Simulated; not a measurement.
# Ir2Be4Ga6, PBE: a self-consistent calculation at fixed positions

Program: an electronic-structure code (development build), plane waves with its own PAW datasets. The cell is a known structure type with other elements put in, then strained and with its atoms displaced. It was generated, and needn't be a real material.

## Input

Lengths are in Å, energies in eV and positions fractional. Keys for the starting density, mixing and convergence are left out.

```yaml
crystal:
  lattice:
    - [4.76707, -0.005062, 0.007343]
    - [-2.387919, 4.191601, -0.005762]
    - [0.011238, -0.003696, 7.343477]
  atoms:
    - { symbol: Ir, position: [0.998946, 0.013962, 0.023639] }
    - { symbol: Ir, position: [0.983091, 0.993695, 0.495147] }
    - { symbol: Be, position: [0.65568, 0.305471, 0.556722] }
    - { symbol: Be, position: [0.311692, 0.629533, 0.043457] }
    - { symbol: Be, position: [0.651276, 0.350316, 0.962766] }
    - { symbol: Be, position: [0.352215, 0.661372, 0.442315] }
    - { symbol: Ga, position: [0.326577, 0.203209, 0.265182] }
    - { symbol: Ga, position: [0.147088, 0.306839, 0.755048] }
    - { symbol: Ga, position: [0.854479, 0.178743, 0.243343] }
    - { symbol: Ga, position: [0.726779, 0.86874, 0.735397] }
    - { symbol: Ga, position: [0.828254, 0.668359, 0.252495] }
    - { symbol: Ga, position: [0.161568, 0.875635, 0.737513] }
kpoints:
  mp_grid: { grid: [4, 4, 3], shift: [0.5, 0.0, 0.0] }
magnetization:
  spin_polarized: false
scf:
  occupations: { method: fermi_dirac }
  lower_state_search: "off"
hamiltonian:
  pseudopotentials: { kind: paw }
  xc: pbe
basis:
  ecutwfc: 420
```

## Result

- Free energy: -46925.0318 eV per cell, -3910.4193 eV per atom (its zero depends on the PAW datasets)
- Energy extrapolated to zero smearing: -46924.9732 eV per cell
- Valence electrons: 120
- k-points at the start of the run: 24
- Spin: not polarised

Electrons near each atom are the smooth valence density's integral over a sphere (radii in Å: Ir 1.40, Be 1.31, Ga 1.40). The spheres may overlap, only waves up to 11 Å⁻¹ are summed, and the values aren't ionic charges.

| Atom | Electrons |
|---|---|
| Ir 1 | 16.97 |
| Ir 2 | 17.20 |
| Be 3 | 1.64 |
| Be 4 | 1.63 |
| Be 5 | 1.62 |
| Be 6 | 1.65 |
| Ga 7 | 13.37 |
| Ga 8 | 13.26 |
| Ga 9 | 13.62 |
| Ga 10 | 13.74 |
| Ga 11 | 13.26 |
| Ga 12 | 13.39 |

Long-wave Fourier components of the smooth valence density, as its integral over the cell times exp(-iG·r), in electrons:

| h k l | d, Å | Re | Im |
|---|---|---|---|
| 0 0 1 | 7.343 | -2.55 | -2.89 |
| 0 1 0 | 4.189 | 36.8 | -5.93 |
| 1 -1 0 | 4.147 | 42.1 | 2.12 |
| 1 0 0 | 4.140 | 40.2 | 2.71 |
| 0 0 2 | 3.672 | -33.9 | -4.21 |
| 0 1 -1 | 3.640 | 12.3 | -8.72 |
| 0 1 1 | 3.637 | -15.9 | 3.47 |
| 1 -1 1 | 3.616 | -13.0 | 0.93 |
| 1 0 1 | 3.609 | 14.3 | 0.76 |
| 1 -1 -1 | 3.606 | 10.6 | 2.41 |
| 1 0 -1 | 3.603 | -13.0 | -2.24 |
| 0 1 -2 | 2.763 | 3.67 | 8.17 |
| 0 1 2 | 2.760 | 9.37 | -0.67 |
| 1 -1 2 | 2.753 | 4.00 | 0.63 |

This state isn't known to be the ground state.
